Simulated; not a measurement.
# PbTiO3, HSE06: a self-consistent calculation at fixed positions

Program: an electronic-structure code (development build), plane waves with its own PAW datasets. The cell is strained, with displaced atoms. It was generated, and needn't be a real material.

## Input

Lengths are in Å, energies in eV and positions fractional. Keys for the starting density, mixing and convergence are left out.

```yaml
crystal:
  lattice:
    - [3.906362, -0.041664, -0.013303]
    - [-0.043862, 4.199632, 0.013933]
    - [-0.012887, 0.012821, 3.779492]
  atoms:
    - { symbol: Pb, position: [0.988697, 0.955255, 0.98176] }
    - { symbol: Ti, position: [0.464655, 0.506599, 0.453023] }
    - { symbol: O, position: [0.519433, 0.505404, 0.977044] }
    - { symbol: O, position: [0.504036, 0.967954, 0.511494] }
    - { symbol: O, position: [0.961366, 0.469077, 0.5395] }
kpoints:
  mp_grid: { grid: [2, 2, 2], shift: [0, 0, 0] }
magnetization:
  spin_polarized: false
scf:
  occupations: { method: fermi_dirac }
hamiltonian:
  pseudopotentials: { kind: paw }
  xc: hse06
basis:
  ecutwfc: 420
```

## Result

The hybrid ran on the mesh above. Its free energy and density were then corrected to a 5×4×5 mesh, by adding the change that a PBE run showed between the two meshes.

- Free energy: -16114.1334 eV per cell, -3222.8267 eV per atom (its zero depends on the PAW datasets)
- Valence electrons: 44
- k-points at the start of the run: 8
- Spin: not polarised

Electrons near each atom are the smooth valence density's integral over a sphere (radii in Å: Pb 1.40, Ti 1.40, O 0.95). The spheres may overlap, only waves up to 11 Å⁻¹ are summed, and the values aren't ionic charges.

| Atom | Electrons |
|---|---|
| Pb 1 | 11.78 |
| Ti 2 | 11.86 |
| O 3 | 5.79 |
| O 4 | 5.68 |
| O 5 | 5.73 |

Long-wave Fourier components of the smooth valence density, as the integral over the cell of the density times exp(-iG·r), in electrons:

| h k l | d, Å | Re | Im |
|---|---|---|---|
| 0 1 0 | 4.199 | -4.71 | 3.29 |
| 1 0 0 | 3.906 | -4.23 | 0.79 |
| 0 0 1 | 3.779 | -3.89 | 0.93 |
| 1 -1 0 | 2.890 | 9.31 | 0.72 |
| 1 1 0 | 2.830 | 9.32 | 0.29 |
| 0 1 1 | 2.818 | 8.68 | 3.07 |
| 0 1 -1 | 2.800 | 8.65 | 0.34 |
| 1 0 -1 | 2.725 | 9.61 | -1.48 |
| 1 0 1 | 2.707 | 7.98 | 3.95 |
| 1 -1 -1 | 2.307 | 10.2 | -1.89 |
| 1 -1 1 | 2.285 | 11.2 | -5.07 |
| 1 1 -1 | 2.266 | 9.32 | 3.99 |
| 1 1 1 | 2.265 | 10.5 | 0.84 |
| 0 2 0 | 2.099 | 18.3 | 4.37 |

This state isn't known to be the ground state.
